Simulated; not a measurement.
# CaLi2C2O6, PBE: a self-consistent calculation at fixed positions

Program: an electronic-structure code (development build), plane waves with its own PAW datasets. The cell is a slab in vacuum. It was generated, and needn't be a real material.

## Input

Lengths are in Å, energies in eV and positions fractional. Keys for the starting density, mixing and convergence are left out.

```yaml
crystal:
  lattice:
    - [4.725549, 0.0, 0.0]
    - [2.408455, 4.168532, 0.0]
    - [0.0, 0.0, 22.98293036]
  atoms:
    - { symbol: Ca, position: [0.900995, 0.91648, 0.45315687] }
    - { symbol: Li, position: [0.855617, 0.95298, 0.60646368] }
    - { symbol: Li, position: [0.527073, 0.59883, 0.54121894] }
    - { symbol: C, position: [0.554608, 0.559006, 0.39503969] }
    - { symbol: C, position: [0.219732, 0.277818, 0.51196601] }
    - { symbol: O, position: [0.700082, 0.300589, 0.39353632] }
    - { symbol: O, position: [0.700952, 0.70335, 0.39727216] }
    - { symbol: O, position: [0.282477, 0.719912, 0.39691009] }
    - { symbol: O, position: [0.069124, 0.537515, 0.51170359] }
    - { symbol: O, position: [0.493231, 0.125936, 0.5100232] }
    - { symbol: O, position: [0.089732, 0.12427, 0.51405675] }
kpoints:
  mp_grid: { grid: [5, 4, 1], shift: [0.5, 0.5, 0.0] }
magnetization:
  spin_polarized: false
scf:
  occupations: { method: fermi_dirac }
hamiltonian:
  pseudopotentials: { kind: paw }
  xc: pbe
basis:
  ecutwfc: 420
efield:
  axis: 3
  dipole_correction: true
```

## Result

- Free energy: -6125.5354 eV per cell, -556.8669 eV per atom (its zero depends on the PAW datasets)
- Energy extrapolated to zero smearing: -6125.4721 eV per cell
- Valence electrons: 60
- k-points at the start of the run: 10
- Spin: not polarised

Electrons near each atom are the smooth valence density's integral over a sphere (radii in Å: Ca 1.40, Li 1.40, C 1.06, O 0.95). The spheres may overlap, only waves up to 11 Å⁻¹ are summed, and the values aren't ionic charges.

| Atom | Electrons |
|---|---|
| Ca 1 | 9.27 |
| Li 2 | 2.22 |
| Li 3 | 2.42 |
| C 4 | 8.21 |
| C 5 | 8.33 |
| O 6 | 6.33 |
| O 7 | 6.06 |
| O 8 | 6.26 |
| O 9 | 6.40 |
| O 10 | 6.32 |
| O 11 | 6.23 |

Long-wave Fourier components of the smooth valence density, as its integral over the cell times exp(-iG·r), in electrons:

| h k l | d, Å | Re | Im |
|---|---|---|---|
| 0 0 1 | 22.983 | -53.7 | -12.1 |
| 0 0 2 | 11.492 | 37.7 | 18.8 |
| 0 0 3 | 7.661 | -18.7 | -17.3 |
| 0 0 4 | 5.746 | 4.15 | 8.42 |
| 0 0 5 | 4.597 | 1.72 | 3.86 |
| 0 1 0 | 4.168 | 1.80 | 2.65 |
| 1 1 0 | 4.130 | 3.82 | 3.82 |
| 0 1 1 | 4.102 | 2.11 | 1.89 |
| 0 1 -1 | 4.102 | -7.13 | -4.24 |
| 1 0 0 | 4.092 | 2.77 | 3.96 |
| 1 1 1 | 4.065 | -3.52 | -9.74 |
| 1 1 -1 | 4.065 | -0.06 | 1.48 |
| 1 0 1 | 4.028 | 0.59 | 0.81 |
| 1 0 -1 | 4.028 | -7.90 | -5.27 |

This state isn't known to be the ground state.
